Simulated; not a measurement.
# MgN2Be2, r2SCAN: a self-consistent calculation at fixed positions

Program: an electronic-structure code (development build), plane waves with its own PAW datasets. The cell is strained, with displaced atoms. It was generated, and needn't be a real material.

## Input

Lengths are in Å, energies in eV and positions fractional. Keys for the starting density, mixing and convergence are left out.

```yaml
crystal:
  lattice:
    - [1.503784, 2.589727, 0.012609]
    - [-1.485454, 2.579145, -0.01435]
    - [0.046415, -0.001731, 5.125258]
  atoms:
    - { symbol: Mg, position: [0.036043, 0.955116, 0.026446] }
    - { symbol: "N", position: [0.261575, 0.376591, 0.289695] }
    - { symbol: "N", position: [0.741045, 0.647572, 0.693045] }
    - { symbol: Be, position: [0.458996, 0.275085, 0.62061] }
    - { symbol: Be, position: [0.618748, 0.624339, 0.380317] }
kpoints:
  mp_grid: { grid: [7, 7, 4], shift: [0.0, 0.0, 0.5] }
magnetization:
  spin_polarized: false
scf:
  occupations: { method: fermi_dirac, width: 0.0457 }
  lower_state_search: "off"
hamiltonian:
  pseudopotentials: { kind: paw }
  xc: r2scan
basis:
  ecutwfc: 500
```

## Result

- Free energy: -2887.2379 eV per cell, -577.4476 eV per atom (its zero depends on the PAW datasets)
- Energy extrapolated to zero smearing: -2887.2379 eV per cell
- Valence electrons: 24
- k-points at the start of the run: 98
- Spin: not polarised

Electrons near each atom are the smooth valence density's integral over a sphere (radii in Å: Mg 1.40, N 1.02, Be 1.31). The spheres may overlap, only waves up to 11 Å⁻¹ are summed, and the values aren't ionic charges.

| Atom | Electrons |
|---|---|
| Mg 1 | 9.48 |
| N 2 | 5.19 |
| N 3 | 5.15 |
| Be 4 | 3.70 |
| Be 5 | 3.99 |

Long-wave Fourier components of the smooth valence density, as the integral over the cell of the density times exp(-iG·r), in electrons:

| h k l | d, Å | Re | Im |
|---|---|---|---|
| 0 0 1 | 5.125 | 3.87 | -1.54 |
| 1 0 0 | 2.595 | 5.39 | -1.36 |
| 1 1 0 | 2.584 | 2.24 | 0.75 |
| 0 1 0 | 2.579 | 1.95 | 2.09 |
| 0 0 2 | 2.562 | 1.22 | -2.75 |
| 1 0 1 | 2.330 | 1.21 | -2.80 |
| 0 1 -1 | 2.319 | 10.5 | 1.99 |
| 1 1 -1 | 2.308 | 3.94 | 1.77 |
| 1 1 1 | 2.307 | 10.7 | -0.86 |
| 1 0 -1 | 2.301 | 11.6 | -0.75 |
| 0 1 1 | 2.289 | 3.86 | 0.93 |
| 1 0 2 | 1.837 | 6.73 | -2.61 |
| 0 1 -2 | 1.833 | 4.87 | 3.12 |
| 1 1 -2 | 1.820 | 8.28 | 1.35 |

This state isn't known to be the ground state.
